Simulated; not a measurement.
# Ta10As8, r2SCAN: a self-consistent calculation at fixed positions

Program: an electronic-structure code (development build), plane waves with its own PAW datasets. The cell is disordered. It was generated, and needn't be a real material.

## Input

Lengths are in Å, energies in eV and positions fractional. Keys for the starting density, mixing and convergence are left out.

```yaml
crystal:
  lattice:
    - [6.927565, 2.491903, 0.987719]
    - [-0.393473, 6.823564, -0.361477]
    - [0.331037, -1.345179, 7.631015]
  atoms:
    - { symbol: Ta, position: [0.797133, 0.455307, 0.962208] }
    - { symbol: Ta, position: [0.034152, 0.913812, 0.514233] }
    - { symbol: As, position: [0.197895, 0.159963, 0.368722] }
    - { symbol: As, position: [0.4238, 0.811721, 0.197925] }
    - { symbol: As, position: [0.110524, 0.25261, 0.704652] }
    - { symbol: As, position: [0.385113, 0.628534, 0.429076] }
    - { symbol: As, position: [0.437364, 0.449114, 0.089113] }
    - { symbol: As, position: [0.439826, 0.198561, 0.599954] }
    - { symbol: As, position: [0.348175, 0.971409, 0.759298] }
    - { symbol: As, position: [0.480071, 0.25471, 0.308026] }
    - { symbol: Ta, position: [0.828253, 0.35786, 0.520255] }
    - { symbol: Ta, position: [0.06226, 0.539528, 0.213304] }
    - { symbol: Ta, position: [0.668772, 0.796013, 0.486764] }
    - { symbol: Ta, position: [0.651868, 0.089055, 0.843572] }
    - { symbol: Ta, position: [0.460048, 0.573008, 0.784342] }
    - { symbol: Ta, position: [0.07287, 0.093676, 0.053664] }
    - { symbol: Ta, position: [0.039277, 0.673219, 0.792197] }
    - { symbol: Ta, position: [0.769379, 0.901719, 0.142694] }
kpoints:
  mp_grid: { grid: [3, 3, 3], shift: [0.0, 0.0, 0.0] }
magnetization:
  spin_polarized: false
scf:
  occupations: { method: gaussian, width: 0.1506 }
  lower_state_search: "off"
hamiltonian:
  pseudopotentials: { kind: paw }
  xc: r2scan
basis:
  ecutwfc: 500
```

## Result

- Free energy: -138345.3098 eV per cell, -7685.8505 eV per atom (its zero depends on the PAW datasets)
- Energy extrapolated to zero smearing: -138345.2271 eV per cell
- Valence electrons: 250
- k-points at the start of the run: 14
- Spin: not polarised

Electrons near each atom are the smooth valence density's integral over a sphere (radii in Å: Ta 1.40, As 1.40). The spheres may overlap, only waves up to 11 Å⁻¹ are summed, and the values aren't ionic charges.

| Atom | Electrons |
|---|---|
| Ta 1 | 11.06 |
| Ta 2 | 11.09 |
| As 3 | 14.57 |
| As 4 | 14.26 |
| As 5 | 14.61 |
| As 6 | 14.41 |
| As 7 | 14.61 |
| As 8 | 14.63 |
| As 9 | 14.52 |
| As 10 | 14.48 |
| Ta 11 | 10.93 |
| Ta 12 | 10.93 |
| Ta 13 | 11.07 |
| Ta 14 | 11.02 |
| Ta 15 | 11.08 |
| Ta 16 | 10.95 |
| Ta 17 | 10.93 |
| Ta 18 | 11.06 |

Long-wave Fourier components of the smooth valence density, as its integral over the cell times exp(-iG·r), in electrons:

| h k l | d, Å | Re | Im |
|---|---|---|---|
| 0 0 1 | 7.420 | -15.6 | -2.15 |
| 1 0 0 | 7.019 | -24.9 | -26.5 |
| 0 1 0 | 6.338 | 4.09 | -14.4 |
| 1 1 0 | 5.654 | -5.22 | -8.65 |
| 1 0 1 | 5.652 | 2.10 | 24.4 |
| 0 1 -1 | 5.628 | -19.4 | -0.27 |
| 1 1 -1 | 4.708 | 0.29 | 9.17 |
| 1 0 -1 | 4.682 | 7.89 | 4.35 |
| 1 1 1 | 4.313 | 17.0 | 0.12 |
| 0 1 1 | 4.282 | -0.92 | 14.2 |
| 1 -1 1 | 4.130 | 5.55 | -10.1 |
| 1 -1 0 | 4.113 | 14.1 | -2.34 |
| 0 0 2 | 3.710 | -12.7 | -5.14 |
| 0 1 -2 | 3.662 | -5.41 | 2.40 |

This state isn't known to be the ground state.
